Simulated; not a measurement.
# Pt3ZnSc3SnB, PBE: a self-consistent calculation at fixed positions

Program: an electronic-structure code (development build), plane waves with its own PAW datasets. The cell is a stack of two films. It was generated, and needn't be a real material.

## Input

Lengths are in Å, energies in eV and positions fractional. Keys for the starting density, mixing and convergence are left out.

```yaml
crystal:
  lattice:
    - [4.16353, -0.038757, -0.060932]
    - [0.038757, -4.303614, 0.032542]
    - [-0.131697, -0.070337, 9.315754]
  atoms:
    - { symbol: Pt, position: [0.397448, 0.96461, 0.084511] }
    - { symbol: Pt, position: [0.904793, 0.46951, 0.092092] }
    - { symbol: Pt, position: [0.397438, 0.500934, 0.285284] }
    - { symbol: Zn, position: [0.890119, 0.008439, 0.270272] }
    - { symbol: Sc, position: [0.33157, 0.901094, 0.504348] }
    - { symbol: Sc, position: [0.326939, 0.42339, 0.804722] }
    - { symbol: Sc, position: [0.833902, 0.884049, 0.794939] }
    - { symbol: Sn, position: [0.827165, 0.395025, 0.513023] }
    - { symbol: B, position: [0.299519, 0.883275, 0.799613] }
kpoints:
  mp_grid: { grid: [4, 4, 2], shift: [0.5, 0.0, 0.5] }
magnetization:
  spin_polarized: false
scf:
  occupations: { method: fermi_dirac }
  lower_state_search: "off"
hamiltonian:
  pseudopotentials: { kind: paw }
  xc: pbe
basis:
  ecutwfc: 420
```

## Result

- Free energy: -53476.3766 eV per cell, -5941.8196 eV per atom (its zero depends on the PAW datasets)
- Energy extrapolated to zero smearing: -53476.2660 eV per cell
- Valence electrons: 116
- k-points at the start of the run: 16
- Spin: not polarised

Electrons near each atom are the smooth valence density's integral over a sphere (radii in Å: Pt 1.40, Zn 1.40, Sc 1.40, Sn 1.40, B 1.15). The spheres may overlap, only waves up to 11 Å⁻¹ are summed, and the values aren't ionic charges.

| Atom | Electrons |
|---|---|
| Pt 1 | 16.77 |
| Pt 2 | 16.81 |
| Pt 3 | 16.94 |
| Zn 4 | 11.30 |
| Sc 5 | 9.54 |
| Sc 6 | 9.88 |
| Sc 7 | 9.98 |
| Sn 8 | 12.35 |
| B 9 | 3.16 |

Long-wave Fourier components of the smooth valence density, as its integral over the cell times exp(-iG·r), in electrons:

| h k l | d, Å | Re | Im |
|---|---|---|---|
| 0 0 1 | 9.312 | 7.67 | -22.4 |
| 0 0 2 | 4.656 | -6.38 | -8.14 |
| 0 1 0 | 4.303 | -5.34 | 1.48 |
| 1 0 0 | 4.162 | -2.49 | -2.65 |
| 0 1 1 | 3.929 | 0.46 | 6.86 |
| 0 1 -1 | 3.883 | 6.21 | -1.44 |
| 1 0 -1 | 3.841 | 0.50 | -5.11 |
| 1 0 1 | 3.759 | 0.07 | -0.34 |
| 0 1 2 | 3.185 | -0.68 | -4.79 |
| 1 0 -2 | 3.148 | -2.22 | 6.69 |
| 0 1 -2 | 3.136 | 2.20 | -1.17 |
| 0 0 3 | 3.104 | -18.3 | -11.6 |
| 1 0 2 | 3.059 | 5.57 | -1.01 |
| 1 1 0 | 3.020 | 2.38 | -7.68 |

This state isn't known to be the ground state.
